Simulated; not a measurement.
# K4Cd8, PBE: a self-consistent calculation at fixed positions

Program: an electronic-structure code (development build), plane waves with its own PAW datasets. The cell is a known structure type with other elements put in, then strained and with its atoms displaced. It was generated, and needn't be a real material.

## Input

Lengths are in Å, energies in eV and positions fractional. Keys for the starting density, mixing and convergence are left out.

```yaml
crystal:
  lattice:
    - [3.234393, 5.457489, 0.047257]
    - [-3.351785, 5.525265, -0.065219]
    - [0.185203, -0.017076, 10.540968]
  atoms:
    - { symbol: K, position: [0.351681, 0.335707, 0.074226] }
    - { symbol: K, position: [0.656415, 0.657071, 0.578455] }
    - { symbol: K, position: [0.345409, 0.304839, 0.42651] }
    - { symbol: K, position: [0.657502, 0.668366, 0.931917] }
    - { symbol: Cd, position: [0.035018, 0.035958, 0.002778] }
    - { symbol: Cd, position: [0.00549, 0.014177, 0.507553] }
    - { symbol: Cd, position: [0.324907, 0.865569, 0.253896] }
    - { symbol: Cd, position: [0.145312, 0.228624, 0.764487] }
    - { symbol: Cd, position: [0.803191, 0.276957, 0.273734] }
    - { symbol: Cd, position: [0.672822, 0.178104, 0.716404] }
    - { symbol: Cd, position: [0.830452, 0.80547, 0.227358] }
    - { symbol: Cd, position: [0.186556, 0.610672, 0.753026] }
kpoints:
  mp_grid: { grid: [3, 3, 2], shift: [0.0, 0.0, 0.5] }
magnetization:
  spin_polarized: false
scf:
  occupations: { method: fermi_dirac }
  lower_state_search: "off"
hamiltonian:
  pseudopotentials: { kind: paw }
  xc: pbe
basis:
  ecutwfc: 420
```

## Result

- Free energy: -72187.4963 eV per cell, -6015.6247 eV per atom (its zero depends on the PAW datasets)
- Energy extrapolated to zero smearing: -72187.4062 eV per cell
- Valence electrons: 196
- k-points at the start of the run: 9
- Spin: not polarised

Electrons near each atom are the smooth valence density's integral over a sphere (radii in Å: K 1.40, Cd 1.40). The spheres may overlap, only waves up to 11 Å⁻¹ are summed, and the values aren't ionic charges.

| Atom | Electrons |
|---|---|
| K 1 | 7.85 |
| K 2 | 7.84 |
| K 3 | 7.85 |
| K 4 | 7.84 |
| Cd 5 | 18.65 |
| Cd 6 | 18.68 |
| Cd 7 | 18.67 |
| Cd 8 | 18.74 |
| Cd 9 | 18.70 |
| Cd 10 | 18.69 |
| Cd 11 | 18.66 |
| Cd 12 | 18.72 |

Long-wave Fourier components of the smooth valence density, as its integral over the cell times exp(-iG·r), in electrons:

| h k l | d, Å | Re | Im |
|---|---|---|---|
| 0 0 1 | 10.536 | -2.28 | 0.42 |
| 0 1 0 | 5.698 | 32.4 | -15.9 |
| 1 0 0 | 5.594 | 34.1 | -2.40 |
| 1 1 0 | 5.490 | 33.6 | -3.45 |
| 0 0 2 | 5.268 | -49.2 | -5.09 |
| 0 1 -1 | 5.079 | -24.0 | 23.0 |
| 1 0 1 | 4.999 | 22.4 | -3.37 |
| 0 1 1 | 4.948 | 20.3 | -12.9 |
| 1 0 -1 | 4.885 | -17.0 | -11.3 |
| 1 1 -1 | 4.875 | 10.2 | 1.23 |
| 1 1 1 | 4.864 | -25.8 | -10.7 |
| 0 1 -2 | 3.930 | 9.45 | 7.03 |
| 1 0 2 | 3.890 | 17.5 | -0.73 |
| 0 1 2 | 3.809 | 19.4 | -3.37 |

This state isn't known to be the ground state.
